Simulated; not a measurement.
# Li3LaBi2Ca2H2Br2, r2SCAN: a self-consistent calculation at fixed positions

Program: an electronic-structure code (development build), plane waves with its own PAW datasets. The cell is a stack of two films. It was generated, and needn't be a real material.

## Input

Lengths are in Å, energies in eV and positions fractional. Keys for the starting density, mixing and convergence are left out.

```yaml
crystal:
  lattice:
    - [8.340929, -0.060812, 0.034816]
    - [-0.586888, -4.319425, -0.003176]
    - [0.034379, 0.001184, 8.593071]
  atoms:
    - { symbol: Li, position: [0.358752, 0.962255, 0.370911] }
    - { symbol: Li, position: [0.072971, 0.302924, 0.383355] }
    - { symbol: Li, position: [0.340919, 0.397116, 0.159011] }
    - { symbol: La, position: [0.696427, 0.616467, 0.391498] }
    - { symbol: Bi, position: [0.070862, 0.75985, 0.195609] }
    - { symbol: Bi, position: [0.586339, 0.077467, 0.085834] }
    - { symbol: Ca, position: [0.410846, 0.869328, 0.657927] }
    - { symbol: Ca, position: [0.129209, 0.376504, 0.846054] }
    - { symbol: H, position: [0.264186, 0.298825, 0.636161] }
    - { symbol: H, position: [0.258157, 0.860506, 0.848459] }
    - { symbol: Br, position: [0.937573, 0.83008, 0.677757] }
    - { symbol: Br, position: [0.585562, 0.333665, 0.848805] }
kpoints:
  mp_grid: { grid: [2, 4, 2], shift: [0.5, 0.5, 0.5] }
magnetization:
  spin_polarized: false
scf:
  occupations: { method: fermi_dirac, width: 0.0481 }
  lower_state_search: "off"
hamiltonian:
  pseudopotentials: { kind: paw }
  xc: r2scan
basis:
  ecutwfc: 500
```

## Result

- Free energy: -40967.6837 eV per cell, -3413.9736 eV per atom (its zero depends on the PAW datasets)
- Energy extrapolated to zero smearing: -40967.6763 eV per cell
- Valence electrons: 86
- k-points at the start of the run: 8
- Spin: not polarised

Electrons near each atom are the smooth valence density's integral over a sphere (radii in Å: Li 1.40, La 1.40, Bi 1.40, Ca 1.40, H 0.66, Br 1.40). The spheres may overlap, only waves up to 11 Å⁻¹ are summed, and the values aren't ionic charges.

| Atom | Electrons |
|---|---|
| Li 1 | 2.66 |
| Li 2 | 2.61 |
| Li 3 | 2.63 |
| La 4 | 8.10 |
| Bi 5 | 12.95 |
| Bi 6 | 13.07 |
| Ca 7 | 8.46 |
| Ca 8 | 8.35 |
| H 9 | 0.64 |
| H 10 | 0.67 |
| Br 11 | 6.11 |
| Br 12 | 6.32 |

Long-wave Fourier components of the smooth valence density, as its integral over the cell times exp(-iG·r), in electrons:

| h k l | d, Å | Re | Im |
|---|---|---|---|
| 0 0 1 | 8.593 | 7.71 | -4.96 |
| 1 0 0 | 8.273 | -4.28 | -3.34 |
| 1 0 1 | 5.984 | 2.34 | -4.55 |
| 1 0 -1 | 5.936 | -7.51 | 1.91 |
| 0 1 0 | 4.324 | 5.39 | 7.45 |
| 0 0 2 | 4.296 | -13.2 | -7.03 |
| 2 0 0 | 4.136 | 12.9 | -20.0 |
| 1 -1 0 | 4.050 | -11.6 | -9.30 |
| 0 1 -1 | 3.863 | -4.33 | -9.23 |
| 0 1 1 | 3.862 | 9.15 | -12.7 |
| 1 0 2 | 3.825 | -13.2 | 14.1 |
| 1 0 -2 | 3.800 | -9.38 | 4.87 |
| 2 0 1 | 3.739 | -5.27 | -17.3 |
| 2 0 -1 | 3.715 | 17.3 | -15.8 |

This state isn't known to be the ground state.
